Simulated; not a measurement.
# NaZn4Sb3, r2SCANh: a self-consistent calculation at fixed positions

Program: an electronic-structure code (development build), plane waves with its own PAW datasets. The cell is a known structure type with other elements put in, at an estimated volume. It was generated, and needn't be a real material.

## Input

Lengths are in Å, energies in eV and positions fractional. Keys for the starting density, mixing and convergence are left out.

```yaml
crystal:
  lattice:
    - [2.211605, 3.830605, 0.0]
    - [-2.211605, 3.830605, 0.0]
    - [0.0, -2.553737, 11.620106]
  atoms:
    - { symbol: Na, position: [0.5, 0.5, 0.5] }
    - { symbol: Zn, position: [0.09206, 0.09206, 0.27618] }
    - { symbol: Zn, position: [0.90794, 0.90794, 0.72382] }
    - { symbol: Zn, position: [0.3006, 0.3006, 0.9018] }
    - { symbol: Zn, position: [0.6994, 0.6994, 0.0982] }
    - { symbol: Sb, position: [0.22599, 0.22599, 0.67797] }
    - { symbol: Sb, position: [0.77401, 0.77401, 0.32203] }
    - { symbol: Sb, position: [0.0, 0.0, 0.0] }
kpoints:
  mp_grid: { grid: [3, 3, 1], shift: [0, 0, 0] }
magnetization:
  spin_polarized: false
scf:
  occupations: { method: gaussian, width: 0.2284 }
hamiltonian:
  pseudopotentials: { kind: paw }
  xc: r2scanh
basis:
  ecutwfc: 500
```

## Result

The hybrid ran on the mesh above. Its free energy and density were then corrected to a 5×5×2 mesh, by adding the change that an r2SCAN run showed between the two meshes.

- Free energy: -34287.5033 eV per cell, -4285.9379 eV per atom (its zero depends on the PAW datasets)
- Valence electrons: 102
- k-points at the start of the run: 4
- Spin: not polarised

Electrons near each atom are the smooth valence density's integral over a sphere (radii in Å: Na 1.40, Zn 1.40, Sb 1.40). The spheres may overlap, only waves up to 11 Å⁻¹ are summed, and the values aren't ionic charges.

| Atom | Electrons |
|---|---|
| Na 1 | 8.23 |
| Zn 2 | 11.23 |
| Zn 3 | 11.23 |
| Zn 4 | 11.10 |
| Zn 5 | 11.10 |
| Sb 6 | 13.32 |
| Sb 7 | 13.32 |
| Sb 8 | 13.26 |

Long-wave Fourier components of the smooth valence density, as its integral over the cell times exp(-iG·r), in electrons:

| h k l | d, Å | Re | Im |
|---|---|---|---|
| 0 0 1 | 11.620 | 8.24 | 0.00 |
| 0 0 2 | 5.810 | -8.26 | 0.00 |
| 0 0 3 | 3.873 | 28.2 | 0.00 |
| 0 1 0 | 3.808 | 16.5 | 0.00 |
| 1 1 -1 | 3.808 | 16.5 | 0.00 |
| 1 0 0 | 3.808 | 16.5 | 0.00 |
| 0 1 -1 | 3.741 | -9.92 | 0.00 |
| 1 1 0 | 3.741 | -9.92 | 0.00 |
| 1 0 -1 | 3.741 | -9.92 | 0.00 |
| 0 1 1 | 3.507 | 26.7 | 0.00 |
| 1 1 -2 | 3.507 | 26.7 | 0.00 |
| 1 0 1 | 3.507 | 26.7 | 0.00 |
| 0 1 -2 | 3.357 | -18.9 | 0.00 |
| 1 1 1 | 3.357 | -18.9 | 0.00 |

This state isn't known to be the ground state.
